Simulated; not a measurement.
# Ho2Ge2Cl2, PBE: a self-consistent calculation at fixed positions

Program: an electronic-structure code (development build), plane waves with its own PAW datasets. The cell is a known structure type with other elements put in, at an estimated volume. It was generated, and needn't be a real material.

## Input

Lengths are in Å, energies in eV and positions fractional. Keys for the starting density, mixing and convergence are left out.

```yaml
crystal:
  lattice:
    - [4.091931, 0.0, 0.0]
    - [0.0, 4.091931, 0.0]
    - [0.0, 0.0, 6.93936]
  atoms:
    - { symbol: Ho, position: [0.0, 0.5, 0.17] }
    - { symbol: Ho, position: [0.5, 0.0, 0.83] }
    - { symbol: Ge, position: [0.0, 0.0, 0.0] }
    - { symbol: Ge, position: [0.5, 0.5, 0.0] }
    - { symbol: Cl, position: [0.0, 0.5, 0.63] }
    - { symbol: Cl, position: [0.5, 0.0, 0.37] }
kpoints:
  mp_grid: { grid: [5, 5, 3], shift: [0.5, 0.5, 0.0] }
magnetization:
  spin_polarized: false
scf:
  occupations: { method: gaussian, width: 0.0784 }
  lower_state_search: "off"
hamiltonian:
  pseudopotentials: { kind: paw }
  xc: pbe
basis:
  ecutwfc: 420
```

## Result

- Free energy: -33381.0577 eV per cell, -5563.5096 eV per atom (its zero depends on the PAW datasets)
- Energy extrapolated to zero smearing: -33380.9909 eV per cell
- Valence electrons: 84
- k-points at the start of the run: 12
- Spin: not polarised

Electrons near each atom are the smooth valence density's integral over a sphere (radii in Å: Ho 1.40, Ge 1.40, Cl 1.28). The spheres may overlap, only waves up to 11 Å⁻¹ are summed, and the values aren't ionic charges.

| Atom | Electrons |
|---|---|
| Ho 1 | 19.59 |
| Ho 2 | 19.59 |
| Ge 3 | 13.78 |
| Ge 4 | 13.78 |
| Cl 5 | 6.16 |
| Cl 6 | 6.16 |

Long-wave Fourier components of the smooth valence density, as its integral over the cell times exp(-iG·r), in electrons:

| h k l | d, Å | Re | Im |
|---|---|---|---|
| 0 0 1 | 6.939 | 35.7 | 0.00 |
| 0 1 1 | 3.525 | 0.00 | 20.0 |
| 0 1 -1 | 3.525 | 0.00 | -20.0 |
| 1 0 1 | 3.525 | 0.00 | -20.0 |
| 1 0 -1 | 3.525 | 0.00 | 20.0 |
| 0 0 2 | 3.470 | 4.96 | 0.00 |
| 1 1 0 | 2.893 | -14.2 | 0.00 |
| 1 -1 0 | 2.893 | -14.2 | 0.00 |
| 1 1 1 | 2.671 | 9.95 | 0.00 |
| 1 1 -1 | 2.671 | 9.95 | 0.00 |
| 1 -1 1 | 2.671 | 9.95 | 0.00 |
| 1 -1 -1 | 2.671 | 9.95 | 0.00 |
| 0 1 2 | 2.646 | 0.00 | 26.8 |
| 0 1 -2 | 2.646 | 0.00 | -26.8 |

This state isn't known to be the ground state.
